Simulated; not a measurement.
# Al4Si4, PBE: a self-consistent calculation at fixed positions

Program: an electronic-structure code (development build), plane waves with its own PAW datasets. The system is an isolated atom, molecule or cluster in a periodic box.

## Input

Lengths are in Å, energies in eV and positions fractional. Keys for the starting density, mixing and convergence are left out.

```yaml
crystal:
  lattice:
    - [13.532233, 0.0, 0.0]
    - [0.0, 13.302293, 0.0]
    - [0.0, 0.0, 13.657978]
  atoms:
    - { symbol: Al, position: [0.345051679, 0.44921083, 0.338982834], spin: 0.25 }
    - { symbol: Si, position: [0.482448455, 0.328767868, 0.359015083], spin: 0.25 }
    - { symbol: Al, position: [0.529232299, 0.671232132, 0.46604111], spin: 0.25 }
    - { symbol: Al, position: [0.503646981, 0.444003681, 0.496401955], spin: 0.25 }
    - { symbol: Si, position: [0.66039194, 0.53511977, 0.491050759], spin: 0.25 }
    - { symbol: Si, position: [0.364738736, 0.568127471, 0.473793396], spin: 0.25 }
    - { symbol: Al, position: [0.33960806, 0.496134961, 0.641933574], spin: 0.25 }
    - { symbol: Si, position: [0.478663646, 0.362161613, 0.661017166], spin: 0.25 }
kpoints:
  mp_grid: { grid: [1, 1, 1], shift: [0.0, 0.0, 0.0] }
magnetization:
  spin_polarized: true
scf:
  occupations: { method: gaussian, width: 0.0103 }
hamiltonian:
  pseudopotentials: { kind: paw }
  xc: pbe
basis:
  ecutwfc: 420
```

## Result

- Free energy: -4680.7817 eV per cell, -585.0977 eV per atom (its zero depends on the PAW datasets)
- Energy extrapolated to zero smearing: -4680.7817 eV per cell
- Valence electrons: 28
- k-points at the start of the run: 1
- Spin: collinear
- Total spin moment of the cell: about 2.0 μB

Electrons near each atom are the smooth valence density's integral over a sphere (radii in Å: Al 1.40, Si 1.40). The spheres may overlap, only waves up to 11 Å⁻¹ are summed, and the values aren't ionic charges. The spin moments are the program's own, from other spheres that don't overlap.

| Atom | Electrons | Spin moment, μB |
|---|---|---|
| Al 1 | 1.88 | 0.04 |
| Si 2 | 2.94 | 0.17 |
| Al 3 | 1.76 | 0.03 |
| Al 4 | 2.28 | 0.01 |
| Si 5 | 2.90 | 0.13 |
| Si 6 | 3.22 | 0.02 |
| Al 7 | 1.79 | 0.03 |
| Si 8 | 2.85 | 0.18 |

Long-wave Fourier components of the smooth valence density, as its integral over the cell times exp(-iG·r), in electrons:

| h k l | d, Å | Re | Im |
|---|---|---|---|
| 0 0 1 | 13.658 | -20.5 | -1.39 |
| 1 0 0 | 13.532 | -20.4 | -4.47 |
| 0 1 0 | 13.302 | -20.5 | -3.36 |
| 1 0 1 | 9.613 | 14.6 | 3.04 |
| 1 0 -1 | 9.613 | 15.0 | 1.07 |
| 0 1 1 | 9.529 | 15.3 | 0.78 |
| 0 1 -1 | 9.529 | 15.3 | -0.11 |
| 1 1 0 | 9.486 | 12.8 | 7.41 |
| 1 -1 0 | 9.486 | 15.4 | -0.02 |
| 1 1 1 | 7.791 | -9.93 | -2.56 |
| 1 1 -1 | 7.791 | -9.89 | -2.86 |
| 1 -1 1 | 7.791 | -10.9 | -1.20 |
| 1 -1 -1 | 7.791 | -11.3 | -0.14 |
| 0 0 2 | 6.829 | 6.97 | 2.51 |

This state isn't known to be the ground state.
